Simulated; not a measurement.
# Ag2O2Ni, HSE06: a self-consistent calculation at fixed positions

Program: an electronic-structure code (development build), plane waves with its own PAW datasets. The cell is strained, with displaced atoms. It was generated, and needn't be a real material.

## Input

Lengths are in Å, energies in eV and positions fractional. Keys for the starting density, mixing and convergence are left out.

```yaml
crystal:
  lattice:
    - [2.943339, -0.027866, 0.029538]
    - [-1.495802, 2.486498, 0.03795]
    - [-1.398336, 1.005833, 7.947012]
  atoms:
    - { symbol: Ag, position: [0.214353, 0.808797, 0.666075] }
    - { symbol: Ag, position: [0.72005, 0.152592, 0.345352] }
    - { symbol: O, position: [0.438027, 0.670158, 0.125432] }
    - { symbol: O, position: [0.670087, 0.414959, 0.871025] }
    - { symbol: Ni, position: [0.957981, 0.998259, 0.00385], spin: 2.0 }
kpoints:
  mp_grid: { grid: [7, 7, 3], shift: [0, 0, 0] }
magnetization:
  spin_polarized: true
scf:
  occupations: { method: fermi_dirac }
hamiltonian:
  pseudopotentials: { kind: paw }
  xc: hse06
basis:
  ecutwfc: 420
```

## Result

- Free energy: -22156.3299 eV per cell, -4431.2660 eV per atom (its zero depends on the PAW datasets)
- Energy extrapolated to zero smearing: -22156.3194 eV per cell
- Valence electrons: 68
- k-points at the start of the run: 74
- Spin: collinear
- Total spin moment of the cell: about 1.2 μB

Electrons near each atom are the smooth valence density's integral over a sphere (radii in Å: Ag 1.40, O 0.95, Ni 1.38). The spheres may overlap, only waves up to 11 Å⁻¹ are summed, and the values aren't ionic charges. The spin moments are the program's own, from other spheres that don't overlap.

| Atom | Electrons | Spin moment, μB |
|---|---|---|
| Ag 1 | 18.12 | 0.00 |
| Ag 2 | 18.07 | 0.00 |
| O 3 | 5.82 | -0.02 |
| O 4 | 5.75 | 0.04 |
| Ni 5 | 18.74 | 1.06 |

Long-wave Fourier components of the smooth valence density, as the integral over the cell of the density times exp(-iG·r), in electrons:

| h k l | d, Å | Re | Im |
|---|---|---|---|
| 0 0 1 | 7.938 | 6.15 | 0.37 |
| 0 0 2 | 3.969 | 2.06 | 0.19 |
| 0 0 3 | 2.646 | 29.1 | -3.54 |
| 1 -1 -1 | 2.537 | 7.64 | 3.98 |
| 1 0 0 | 2.503 | 6.68 | 5.22 |
| 1 -1 0 | 2.492 | -6.77 | 1.41 |
| 0 1 0 | 2.447 | 16.9 | 2.76 |
| 0 1 1 | 2.440 | -8.87 | -2.03 |
| 1 0 -1 | 2.433 | -6.39 | -0.84 |
| 1 -1 -2 | 2.348 | 20.4 | 6.79 |
| 1 0 1 | 2.343 | 21.3 | 8.05 |
| 0 1 -1 | 2.248 | 14.2 | 3.83 |
| 1 -1 1 | 2.245 | 33.3 | 3.10 |
| 0 1 2 | 2.232 | 27.8 | -1.09 |

This state isn't known to be the ground state.
